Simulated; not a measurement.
# Pb2O6Rb4, a composed functional: a self-consistent calculation at fixed positions

Program: an electronic-structure code (development build), plane waves with its own PAW datasets. The cell is a slab in vacuum. It was generated, and needn't be a real material.

## Input

Lengths are in Å, energies in eV and positions fractional. Keys for the starting density, mixing and convergence are left out.

```yaml
crystal:
  lattice:
    - [6.577487, 0.0, 0.0]
    - [2.347625, -6.15519, 0.0]
    - [0.0, 0.0, 15.53515]
  atoms:
    - { symbol: Pb, position: [0.894907, 0.094808, 0.043929] }
    - { symbol: Pb, position: [0.061355, 0.929862, 0.229468] }
    - { symbol: O, position: [0.152171, 0.137793, 0.148219] }
    - { symbol: O, position: [0.884412, 0.860523, 0.341485] }
    - { symbol: O, position: [0.901076, 0.846642, 0.139131] }
    - { symbol: O, position: [0.127482, 0.119563, 0.345664] }
    - { symbol: O, position: [0.647448, 0.411194, 0.068864] }
    - { symbol: O, position: [0.389441, 0.626066, 0.272349] }
    - { symbol: Rb, position: [0.22041, 0.478746, 0.041355] }
    - { symbol: Rb, position: [0.792026, 0.534553, 0.248423] }
    - { symbol: Rb, position: [0.510831, 0.812427, 0.035181] }
    - { symbol: Rb, position: [0.501346, 0.152755, 0.241433] }
kpoints:
  mp_grid: { grid: [3, 3, 1], shift: [0.5, 0.5, 0.0] }
magnetization:
  spin_polarized: false
scf:
  occupations: { method: fermi_dirac, width: 0.0975 }
  lower_state_search: "off"
hamiltonian:
  pseudopotentials: { kind: paw }
  xc: { exchange: r2scan, correlation: pbesol }
basis:
  ecutwfc: 500
```

## Result

- Free energy: -40420.7823 eV per cell, -3368.3985 eV per atom (its zero depends on the PAW datasets)
- Energy extrapolated to zero smearing: -40420.6182 eV per cell
- Valence electrons: 100
- k-points at the start of the run: 5
- Spin: not polarised

Electrons near each atom are the smooth valence density's integral over a sphere (radii in Å: Pb 1.40, O 0.95, Rb 1.40). The spheres may overlap, only waves up to 11 Å⁻¹ are summed, and the values aren't ionic charges.

| Atom | Electrons |
|---|---|
| Pb 1 | 12.04 |
| Pb 2 | 12.20 |
| O 3 | 5.62 |
| O 4 | 5.39 |
| O 5 | 5.75 |
| O 6 | 5.33 |
| O 7 | 5.59 |
| O 8 | 5.41 |
| Rb 9 | 7.48 |
| Rb 10 | 7.50 |
| Rb 11 | 7.50 |
| Rb 12 | 7.48 |

Long-wave Fourier components of the smooth valence density, as its integral over the cell times exp(-iG·r), in electrons:

| h k l | d, Å | Re | Im |
|---|---|---|---|
| 0 0 1 | 15.535 | 37.1 | -66.5 |
| 0 0 2 | 7.768 | -12.0 | -21.4 |
| 0 1 0 | 6.155 | 18.7 | 1.59 |
| 1 0 0 | 6.146 | 17.3 | 2.56 |
| 0 1 1 | 5.722 | 5.92 | -18.2 |
| 0 1 -1 | 5.722 | -0.96 | 10.7 |
| 1 0 1 | 5.715 | 1.60 | -9.05 |
| 1 0 -1 | 5.715 | 2.40 | 18.2 |
| 1 1 0 | 5.421 | 19.7 | -1.28 |
| 0 0 3 | 5.178 | 16.5 | -1.06 |
| 1 1 1 | 5.118 | 9.31 | -12.2 |
| 1 1 -1 | 5.118 | 10.9 | 12.0 |
| 0 1 2 | 4.824 | -9.79 | -8.81 |
| 0 1 -2 | 4.824 | -2.31 | -4.66 |

This state isn't known to be the ground state.
